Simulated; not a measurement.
# Ga2NaZn2, PBE: a self-consistent calculation at fixed positions

Program: an electronic-structure code (development build), plane waves with its own PAW datasets. The cell is disordered. It was generated, and needn't be a real material.

## Input

Lengths are in Å, energies in eV and positions fractional. Keys for the starting density, mixing and convergence are left out.

```yaml
crystal:
  lattice:
    - [4.880545, -0.896344, 0.141712]
    - [0.048341, 4.489694, 0.42612]
    - [-0.883243, 0.452458, 4.993928]
  atoms:
    - { symbol: Ga, position: [0.539835, 0.169136, 0.173207] }
    - { symbol: Ga, position: [0.491376, 0.345345, 0.636761] }
    - { symbol: Na, position: [0.976437, 0.659405, 0.344021] }
    - { symbol: Zn, position: [0.977244, 0.197524, 0.907342] }
    - { symbol: Zn, position: [0.29651, 0.743087, 0.877101] }
kpoints:
  mp_grid: { grid: [4, 4, 4], shift: [0.5, 0.5, 0.5] }
magnetization:
  spin_polarized: false
scf:
  occupations: { method: fermi_dirac }
  lower_state_search: "off"
hamiltonian:
  pseudopotentials: { kind: paw }
  xc: pbe
basis:
  ecutwfc: 420
```

## Result

- Free energy: -15690.0012 eV per cell, -3138.0002 eV per atom (its zero depends on the PAW datasets)
- Energy extrapolated to zero smearing: -15689.9600 eV per cell
- Valence electrons: 59
- k-points at the start of the run: 32
- Spin: not polarised

Electrons near each atom are the smooth valence density's integral over a sphere (radii in Å: Ga 1.40, Na 1.40, Zn 1.40). The spheres may overlap, only waves up to 11 Å⁻¹ are summed, and the values aren't ionic charges.

| Atom | Electrons |
|---|---|
| Ga 1 | 11.87 |
| Ga 2 | 11.88 |
| Na 3 | 8.30 |
| Zn 4 | 11.08 |
| Zn 5 | 11.10 |

Long-wave Fourier components of the smooth valence density, as its integral over the cell times exp(-iG·r), in electrons:

| h k l | d, Å | Re | Im |
|---|---|---|---|
| 0 0 1 | 4.965 | 9.57 | 4.99 |
| 1 0 0 | 4.852 | -6.91 | -5.08 |
| 0 1 0 | 4.392 | -2.12 | -11.3 |
| 1 0 -1 | 3.726 | -5.09 | -2.73 |
| 0 1 1 | 3.580 | 12.0 | -6.63 |
| 1 -1 0 | 3.514 | -10.6 | -9.38 |
| 1 0 1 | 3.260 | 12.1 | -5.75 |
| 1 -1 -1 | 3.225 | 2.56 | 6.90 |
| 0 1 -1 | 3.060 | 7.69 | 1.09 |
| 1 1 0 | 3.048 | 10.1 | 12.0 |
| 1 1 1 | 2.627 | 17.6 | 5.05 |
| 1 -1 1 | 2.608 | -19.6 | 19.6 |
| 1 1 -1 | 2.568 | -3.95 | -26.1 |
| 0 0 2 | 2.482 | -4.92 | 5.42 |

This state isn't known to be the ground state.
